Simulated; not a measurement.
# As2, a composed functional: a self-consistent calculation at fixed positions

Program: an electronic-structure code (development build), plane waves with its own PAW datasets. The cell matches entry 9009652 of the Crystallography Open Database, at 1.031 times its volume per atom.

## Input

Lengths are in Å, energies in eV and positions fractional. Keys for the starting density, mixing and convergence are left out.

```yaml
crystal:
  lattice:
    - [1.8992078, 1.09650735, 3.55193987]
    - [-1.8992078, 1.09650735, 3.55193987]
    - [0.0, -2.19301471, 3.55193987]
  atoms:
    - { symbol: As, position: [0.22707, 0.22707, 0.22707] }
    - { symbol: As, position: [0.77293, 0.77293, 0.77293] }
kpoints:
  mp_grid: { grid: [6, 6, 6], shift: [0.5, 0.5, 0.5] }
magnetization:
  spin_polarized: false
scf:
  occupations: { method: fermi_dirac }
  lower_state_search: "off"
hamiltonian:
  pseudopotentials: { kind: paw }
  xc: { exchange: { rpw86: 0.33, rpbe: 0.67 }, correlation: pbe }
basis:
  ecutwfc: 420
```

## Result

- Free energy: -9741.5164 eV per cell, -4870.7582 eV per atom (its zero depends on the PAW datasets)
- Energy extrapolated to zero smearing: -9741.5116 eV per cell
- Valence electrons: 30
- k-points at the start of the run: 28
- Spin: not polarised

Electrons near each atom are the smooth valence density's integral over a sphere (radii in Å: As 1.40). The spheres may overlap, only waves up to 11 Å⁻¹ are summed, and the values aren't ionic charges.

| Atom | Electrons |
|---|---|
| As 1 | 13.98 |
| As 2 | 13.98 |

Long-wave Fourier components of the smooth valence density, as its integral over the cell times exp(-iG·r), in electrons:

| h k l | d, Å | Re | Im |
|---|---|---|---|
| 1 1 1 | 3.552 | -9.22 | 0.00 |
| 0 1 0 | 3.143 | 2.97 | 0.00 |
| 1 0 0 | 3.143 | 2.97 | 0.00 |
| 0 0 1 | 3.143 | 2.97 | 0.00 |
| 0 1 1 | 2.799 | -18.3 | 0.00 |
| 1 1 0 | 2.799 | -18.3 | 0.00 |
| 1 0 1 | 2.799 | -18.3 | 0.00 |
| 1 2 1 | 2.070 | 12.4 | 0.00 |
| 2 1 1 | 2.070 | 12.4 | 0.00 |
| 1 1 2 | 2.070 | 12.4 | 0.00 |
| 1 -1 0 | 1.899 | 13.5 | 0.00 |
| 0 1 -1 | 1.899 | 13.5 | 0.00 |
| 1 0 -1 | 1.899 | 13.5 | 0.00 |
| 2 2 1 | 1.789 | 8.32 | 0.00 |

This state isn't known to be the ground state.
